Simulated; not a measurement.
# Mg4Pt2Si2, PBE: a self-consistent calculation at fixed positions

Program: an electronic-structure code (development build), plane waves with its own PAW datasets. The cell matches entry 9007784 of the Crystallography Open Database, at 1.017 times its volume per atom.

## Input

Lengths are in Å, energies in eV and positions fractional. Keys for the starting density, mixing and convergence are left out.

```yaml
crystal:
  lattice:
    - [2.139055, 3.70495, 0.0]
    - [-2.139055, 3.70495, 0.0]
    - [0.0, 0.0, 8.590413]
  atoms:
    - { symbol: Mg, position: [0.33333, 0.33334, 0.5782] }
    - { symbol: Mg, position: [0.66666, 0.66667, 0.0782] }
    - { symbol: Mg, position: [0.33333, 0.33334, 0.9218] }
    - { symbol: Mg, position: [0.66667, 0.66667, 0.4218] }
    - { symbol: Pt, position: [0.33333, 0.33334, 0.25] }
    - { symbol: Pt, position: [0.66666, 0.66667, 0.75] }
    - { symbol: Si, position: [0.0, 0.0, 0.25] }
    - { symbol: Si, position: [0.0, 0.0, 0.75] }
kpoints:
  mp_grid: { grid: [5, 5, 2], shift: [0.0, 0.0, 0.0] }
magnetization:
  spin_polarized: false
scf:
  occupations: { method: fermi_dirac }
  lower_state_search: "off"
hamiltonian:
  pseudopotentials: { kind: paw }
  xc: pbe
basis:
  ecutwfc: 420
```

## Result

- Free energy: -34017.6803 eV per cell, -4252.2100 eV per atom (its zero depends on the PAW datasets)
- Energy extrapolated to zero smearing: -34017.6359 eV per cell
- Valence electrons: 84
- k-points at the start of the run: 10
- Spin: not polarised

Electrons near each atom are the smooth valence density's integral over a sphere (radii in Å: Mg 1.40, Pt 1.40, Si 1.40). The spheres may overlap, only waves up to 11 Å⁻¹ are summed, and the values aren't ionic charges.

| Atom | Electrons |
|---|---|
| Mg 1 | 9.10 |
| Mg 2 | 9.10 |
| Mg 3 | 9.10 |
| Mg 4 | 9.10 |
| Pt 5 | 17.17 |
| Pt 6 | 17.17 |
| Si 7 | 3.48 |
| Si 8 | 3.48 |

Long-wave Fourier components of the smooth valence density, as its integral over the cell times exp(-iG·r), in electrons:

| h k l | d, Å | Re | Im |
|---|---|---|---|
| 0 0 2 | 4.295 | -14.1 | 0.00 |
| 0 1 0 | 3.705 | -24.9 | 0.00 |
| 1 0 0 | 3.705 | -24.9 | 0.00 |
| 1 1 0 | 3.705 | -24.9 | 0.00 |
| 0 1 1 | 3.402 | -8.70 | 0.00 |
| 0 1 -1 | 3.402 | 8.70 | 0.00 |
| 1 0 1 | 3.402 | -8.70 | 0.00 |
| 1 0 -1 | 3.402 | 8.70 | 0.00 |
| 1 1 1 | 3.402 | 8.70 | 0.00 |
| 1 1 -1 | 3.402 | -8.70 | 0.00 |
| 0 1 2 | 2.805 | 0.84 | 0.00 |
| 0 1 -2 | 2.805 | 0.84 | 0.00 |
| 1 0 2 | 2.805 | 0.84 | 0.00 |
| 1 0 -2 | 2.805 | 0.84 | 0.00 |

This state isn't known to be the ground state.
